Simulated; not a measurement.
# Sn2Cd2Se8Li4, PBE: a self-consistent calculation at fixed positions

Program: an electronic-structure code (development build), plane waves with its own PAW datasets. The cell is a known structure type with other elements put in, then strained and with its atoms displaced. It was generated, and needn't be a real material.

## Input

Lengths are in Å, energies in eV and positions fractional. Keys for the starting density, mixing and convergence are left out.

```yaml
crystal:
  lattice:
    - [8.163982, -0.008372, 0.005908]
    - [-0.007333, 7.139927, -0.00076]
    - [0.004819, -0.000708, 6.663047]
  atoms:
    - { symbol: Sn, position: [0.487809, 0.187441, 0.781803] }
    - { symbol: Sn, position: [0.995297, 0.845282, 0.32349] }
    - { symbol: Cd, position: [0.500042, 0.822025, 0.326365] }
    - { symbol: Cd, position: [0.991333, 0.144717, 0.798048] }
    - { symbol: Se, position: [0.515806, 0.196398, 0.17779] }
    - { symbol: Se, position: [0.001956, 0.8052, 0.670251] }
    - { symbol: Se, position: [0.516092, 0.84979, 0.71381] }
    - { symbol: Se, position: [0.007601, 0.165826, 0.186189] }
    - { symbol: Se, position: [0.266066, 0.318612, 0.679014] }
    - { symbol: Se, position: [0.244616, 0.681259, 0.186644] }
    - { symbol: Se, position: [0.74588, 0.351929, 0.685648] }
    - { symbol: Se, position: [0.76324, 0.666939, 0.187394] }
    - { symbol: Li, position: [0.24055, 0.313678, 0.296532] }
    - { symbol: Li, position: [0.247806, 0.663168, 0.813623] }
    - { symbol: Li, position: [0.760479, 0.323982, 0.299802] }
    - { symbol: Li, position: [0.731411, 0.656258, 0.815464] }
kpoints:
  mp_grid: { grid: [3, 3, 3], shift: [0.5, 0.0, 0.5] }
magnetization:
  spin_polarized: false
scf:
  occupations: { method: fermi_dirac, width: 0.0438 }
  lower_state_search: "off"
hamiltonian:
  pseudopotentials: { kind: paw }
  xc: pbe
basis:
  ecutwfc: 420
```

## Result

- Free energy: -73138.9182 eV per cell, -4571.1824 eV per atom (its zero depends on the PAW datasets)
- Energy extrapolated to zero smearing: -73138.9182 eV per cell
- Valence electrons: 208
- k-points at the start of the run: 14
- Spin: not polarised

Electrons near each atom are the smooth valence density's integral over a sphere (radii in Å: Sn 1.40, Cd 1.40, Se 1.40, Li 1.40). The spheres may overlap, only waves up to 11 Å⁻¹ are summed, and the values aren't ionic charges.

| Atom | Electrons |
|---|---|
| Sn 1 | 12.64 |
| Sn 2 | 12.52 |
| Cd 3 | 18.79 |
| Cd 4 | 18.79 |
| Se 5 | 15.05 |
| Se 6 | 15.25 |
| Se 7 | 15.16 |
| Se 8 | 15.18 |
| Se 9 | 15.40 |
| Se 10 | 15.15 |
| Se 11 | 15.14 |
| Se 12 | 15.15 |
| Li 13 | 2.92 |
| Li 14 | 2.80 |
| Li 15 | 2.98 |
| Li 16 | 3.04 |

Long-wave Fourier components of the smooth valence density, as its integral over the cell times exp(-iG·r), in electrons:

| h k l | d, Å | Re | Im |
|---|---|---|---|
| 1 0 0 | 8.164 | -0.05 | 2.60 |
| 0 1 0 | 7.140 | 23.5 | 0.60 |
| 0 0 1 | 6.663 | -4.40 | 2.02 |
| 1 -1 0 | 5.380 | 5.51 | 1.28 |
| 1 1 0 | 5.369 | 2.75 | -6.43 |
| 1 0 1 | 5.166 | 2.10 | 5.87 |
| 1 0 -1 | 5.158 | 3.46 | -4.93 |
| 0 1 -1 | 4.872 | -36.5 | -16.1 |
| 0 1 1 | 4.871 | 34.3 | -12.2 |
| 1 -1 1 | 4.188 | 3.61 | 7.17 |
| 1 -1 -1 | 4.184 | -2.29 | -3.33 |
| 1 1 1 | 4.182 | 2.65 | -1.47 |
| 1 1 -1 | 4.179 | 6.19 | -1.08 |
| 2 0 0 | 4.082 | 42.3 | -0.16 |

This state isn't known to be the ground state.
